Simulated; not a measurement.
# As4Be2, ωPBEh: a self-consistent calculation at fixed positions

Program: an electronic-structure code (development build), plane waves with its own PAW datasets. The cell is a known structure type with other elements put in, at an estimated volume. It was generated, and needn't be a real material.

## Input

Lengths are in Å, energies in eV and positions fractional. Keys for the starting density, mixing and convergence are left out.

```yaml
crystal:
  lattice:
    - [3.615804, 0.0, 0.0]
    - [0.0, 3.615804, 0.0]
    - [0.0, 0.0, 7.405656]
  atoms:
    - { symbol: As, position: [0.0, 0.5, 0.33] }
    - { symbol: As, position: [0.5, 0.0, 0.67] }
    - { symbol: As, position: [0.0, 0.0, 0.0] }
    - { symbol: As, position: [0.5, 0.5, 0.0] }
    - { symbol: Be, position: [0.0, 0.5, 0.735] }
    - { symbol: Be, position: [0.5, 0.0, 0.265] }
kpoints:
  mp_grid: { grid: [3, 3, 2], shift: [0, 0, 0] }
magnetization:
  spin_polarized: false
scf:
  occupations: { method: fermi_dirac }
hamiltonian:
  pseudopotentials: { kind: paw }
  xc: wpbeh
basis:
  ecutwfc: 420
```

## Result

The hybrid ran on the mesh above. Its free energy and density were then corrected to a 5×5×3 mesh, by adding the change that a PBE run showed between the two meshes.

- Free energy: -19609.6642 eV per cell, -3268.2774 eV per atom (its zero depends on the PAW datasets)
- Valence electrons: 64
- k-points at the start of the run: 6
- Spin: not polarised

Electrons near each atom are the smooth valence density's integral over a sphere (radii in Å: As 1.40, Be 1.31). The spheres may overlap, only waves up to 11 Å⁻¹ are summed, and the values aren't ionic charges.

| Atom | Electrons |
|---|---|
| As 1 | 13.86 |
| As 2 | 13.86 |
| As 3 | 14.23 |
| As 4 | 14.23 |
| Be 5 | 1.61 |
| Be 6 | 1.61 |

Long-wave Fourier components of the smooth valence density, as its integral over the cell times exp(-iG·r), in electrons:

| h k l | d, Å | Re | Im |
|---|---|---|---|
| 0 0 1 | 7.406 | 14.0 | 0.00 |
| 0 0 2 | 3.703 | 8.86 | 0.00 |
| 0 1 1 | 3.249 | 0.00 | 17.3 |
| 0 1 -1 | 3.249 | 0.00 | -17.3 |
| 1 0 1 | 3.249 | 0.00 | -17.3 |
| 1 0 -1 | 3.249 | 0.00 | 17.3 |
| 0 1 2 | 2.587 | 0.00 | -15.2 |
| 0 1 -2 | 2.587 | 0.00 | 15.2 |
| 1 0 2 | 2.587 | 0.00 | 15.2 |
| 1 0 -2 | 2.587 | 0.00 | -15.2 |
| 1 1 0 | 2.557 | -0.36 | 0.00 |
| 1 -1 0 | 2.557 | -0.36 | 0.00 |
| 0 0 3 | 2.469 | 34.8 | 0.00 |
| 1 1 1 | 2.417 | 25.2 | 0.00 |

This state isn't known to be the ground state.
